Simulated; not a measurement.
# Be2O2, r2SCAN: a self-consistent calculation at fixed positions

Program: an electronic-structure code (development build), plane waves with its own PAW datasets. The cell matches entry 9016297 of the Crystallography Open Database, at 1.000 times its volume per atom.

## Input

Lengths are in Å, energies in eV and positions fractional. Keys for the starting density, mixing and convergence are left out.

```yaml
crystal:
  lattice:
    - [2.68336918, 0.0, 0.0]
    - [-1.34168459, 2.32386652, 0.0]
    - [0.0, 0.0, 4.35267443]
  atoms:
    - { symbol: Be, position: [0.33333, 0.66667, 0.0] }
    - { symbol: Be, position: [0.66666, 0.33333, 0.5] }
    - { symbol: O, position: [0.33333, 0.66667, 0.3783] }
    - { symbol: O, position: [0.66666, 0.33333, 0.8783] }
kpoints:
  mp_grid: { grid: [8, 8, 4], shift: [0.0, 0.0, 0.5] }
magnetization:
  spin_polarized: false
scf:
  occupations: { method: fermi_dirac, width: 0.119 }
  lower_state_search: "off"
hamiltonian:
  pseudopotentials: { kind: paw }
  xc: r2scan
basis:
  ecutwfc: 500
```

## Result

- Free energy: -1330.5498 eV per cell, -332.6375 eV per atom (its zero depends on the PAW datasets)
- Energy extrapolated to zero smearing: -1330.5498 eV per cell
- Valence electrons: 16
- k-points at the start of the run: 20
- Spin: not polarised

Electrons near each atom are the smooth valence density's integral over a sphere (radii in Å: Be 1.31, O 0.95). The spheres may overlap, only waves up to 11 Å⁻¹ are summed, and the values aren't ionic charges.

| Atom | Electrons |
|---|---|
| Be 1 | 4.54 |
| Be 2 | 4.54 |
| O 3 | 5.99 |
| O 4 | 5.99 |

Long-wave Fourier components of the smooth valence density, as its integral over the cell times exp(-iG·r), in electrons:

| h k l | d, Å | Re | Im |
|---|---|---|---|
| 0 1 0 | 2.324 | -3.98 | 0.00 |
| 1 0 0 | 2.324 | -3.98 | 0.00 |
| 1 -1 0 | 2.324 | -3.98 | 0.00 |
| 0 0 2 | 2.176 | 0.63 | 6.97 |
| 0 1 1 | 2.050 | 3.87 | -3.81 |
| 0 1 -1 | 2.050 | -3.87 | -3.81 |
| 1 0 1 | 2.050 | -3.87 | 3.81 |
| 1 0 -1 | 2.050 | 3.87 | 3.81 |
| 1 -1 1 | 2.050 | 3.87 | -3.81 |
| 1 -1 -1 | 2.050 | -3.87 | -3.81 |
| 0 1 2 | 1.589 | -0.09 | -2.06 |
| 0 1 -2 | 1.589 | -0.09 | 2.06 |
| 1 0 2 | 1.589 | -0.09 | -2.06 |
| 1 0 -2 | 1.589 | -0.09 | 2.06 |

This state isn't known to be the ground state.
